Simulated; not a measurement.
# NH3, B3LYP5: a self-consistent calculation at fixed positions

Program: an electronic-structure code (development build), plane waves with its own PAW datasets. The system is an isolated atom, molecule or cluster in a periodic box.

## Input

Lengths are in Å, energies in eV and positions fractional. Keys for the starting density, mixing and convergence are left out.

```yaml
crystal:
  lattice:
    - [9.552714, 0.0, 0.0]
    - [0.0, 9.997423, 0.0]
    - [0.0, 0.0, 9.986699]
  atoms:
    - { symbol: "N", position: [0.462247583, 0.470051902, 0.481646623] }
    - { symbol: H, position: [0.551515103, 0.470114509, 0.428995404] }
    - { symbol: H, position: [0.478722603, 0.428535253, 0.571004596] }
    - { symbol: H, position: [0.448484897, 0.571464747, 0.501261867] }
kpoints:
  mp_grid: { grid: [1, 1, 1], shift: [0, 0, 0] }
magnetization:
  spin_polarized: false
scf:
  occupations: { method: fermi_dirac }
hamiltonian:
  pseudopotentials: { kind: paw }
  xc: b3lyp5
basis:
  ecutwfc: 420
```

## Result

- Free energy: -433.7263 eV per cell, -108.4316 eV per atom (its zero depends on the PAW datasets)
- Valence electrons: 8
- k-points at the start of the run: 1
- Spin: not polarised

Electrons near each atom are the smooth valence density's integral over a sphere (radii in Å: N 1.02, H 0.66). The spheres may overlap, only waves up to 11 Å⁻¹ are summed, and the values aren't ionic charges.

| Atom | Electrons |
|---|---|
| N 1 | 5.45 |
| H 2 | 1.00 |
| H 3 | 1.00 |
| H 4 | 0.93 |

Long-wave Fourier components of the smooth valence density, as its integral over the cell times exp(-iG·r), in electrons:

| h k l | d, Å | Re | Im |
|---|---|---|---|
| 0 1 0 | 9.997 | -7.42 | -1.16 |
| 0 0 1 | 9.987 | -7.49 | -0.64 |
| 1 0 0 | 9.553 | -7.38 | -1.39 |
| 0 1 1 | 7.066 | 6.89 | 1.68 |
| 0 1 -1 | 7.066 | 7.02 | 0.45 |
| 1 1 0 | 6.907 | 6.68 | 2.36 |
| 1 -1 0 | 6.907 | 7.01 | 0.20 |
| 1 0 1 | 6.903 | 6.86 | 1.90 |
| 1 0 -1 | 6.903 | 6.96 | 0.76 |
| 1 1 1 | 5.681 | -6.17 | -2.75 |
| 1 1 -1 | 5.681 | -6.37 | -1.66 |
| 1 -1 1 | 5.681 | -6.59 | -0.80 |
| 1 -1 -1 | 5.681 | -6.57 | 0.32 |
| 0 2 0 | 4.999 | 5.92 | 2.00 |

This state isn't known to be the ground state.
